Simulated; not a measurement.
# I3V2O8, a composed functional: a self-consistent calculation at fixed positions

Program: an electronic-structure code (development build), plane waves with its own PAW datasets. The cell is a known structure type with other elements put in, at an estimated volume. It was generated, and needn't be a real material.

## Input

Lengths are in Å, energies in eV and positions fractional. Keys for the starting density, mixing and convergence are left out.

```yaml
crystal:
  lattice:
    - [5.93539507, 0.0, 0.0]
    - [-2.96769703, 5.14020355, 0.0]
    - [-2.96769703, 1.71340152, 7.28559458]
  atoms:
    - { symbol: I, position: [0.0, 0.0, 0.0] }
    - { symbol: I, position: [0.7948, 0.2052, 0.3844] }
    - { symbol: I, position: [0.2052, 0.7948, 0.6156] }
    - { symbol: V, position: [0.5927, 0.4073, 0.7781] }
    - { symbol: V, position: [0.4073, 0.5927, 0.2219] }
    - { symbol: O, position: [0.6682, 0.3318, 0.0046] }
    - { symbol: O, position: [0.3318, 0.6682, 0.9954] }
    - { symbol: O, position: [0.723, 0.277, 0.6996] }
    - { symbol: O, position: [0.723, 0.7464, 0.6996] }
    - { symbol: O, position: [0.2536, 0.277, 0.6996] }
    - { symbol: O, position: [0.277, 0.723, 0.3004] }
    - { symbol: O, position: [0.7464, 0.723, 0.3004] }
    - { symbol: O, position: [0.277, 0.2536, 0.3004] }
kpoints:
  mp_grid: { grid: [4, 4, 3], shift: [0.0, 0.0, 0.0] }
magnetization:
  spin_polarized: false
scf:
  occupations: { method: tetrahedron }
  lower_state_search: "off"
hamiltonian:
  pseudopotentials: { kind: paw }
  xc: { exchange: r2scan, correlation: pbesol }
basis:
  ecutwfc: 500
```

## Result

- Free energy: -33000.1978 eV per cell, -2538.4768 eV per atom (its zero depends on the PAW datasets)
- Valence electrons: 125
- k-points at the start of the run: 17
- Spin: not polarised

Electrons near each atom are the smooth valence density's integral over a sphere (radii in Å: I 1.40, V 1.40, O 0.95). The spheres may overlap, only waves up to 11 Å⁻¹ are summed, and the values aren't ionic charges.

| Atom | Electrons |
|---|---|
| I 1 | 14.61 |
| I 2 | 14.60 |
| I 3 | 14.60 |
| V 4 | 15.04 |
| V 5 | 15.04 |
| O 6 | 5.67 |
| O 7 | 5.67 |
| O 8 | 5.61 |
| O 9 | 5.61 |
| O 10 | 5.61 |
| O 11 | 5.61 |
| O 12 | 5.61 |
| O 13 | 5.61 |

Long-wave Fourier components of the smooth valence density, as its integral over the cell times exp(-iG·r), in electrons:

| h k l | d, Å | Re | Im |
|---|---|---|---|
| 0 0 1 | 7.286 | -2.54 | 0.00 |
| 0 1 0 | 5.004 | -5.92 | 0.00 |
| 1 0 0 | 5.004 | -5.92 | 0.00 |
| 1 -1 -1 | 5.004 | -5.92 | 0.00 |
| 0 1 1 | 4.651 | 4.61 | 0.00 |
| 1 0 -1 | 4.651 | 4.61 | 0.00 |
| 1 -1 0 | 4.651 | 4.62 | 0.00 |
| 0 1 -1 | 3.744 | -3.88 | 0.00 |
| 1 0 1 | 3.744 | -3.88 | 0.00 |
| 1 -1 -2 | 3.744 | -3.88 | 0.00 |
| 0 0 2 | 3.643 | -16.7 | 0.00 |
| 0 1 2 | 3.330 | 41.3 | 0.00 |
| 1 0 -2 | 3.330 | 41.3 | 0.00 |
| 1 -1 1 | 3.330 | 41.3 | 0.00 |

This state isn't known to be the ground state.
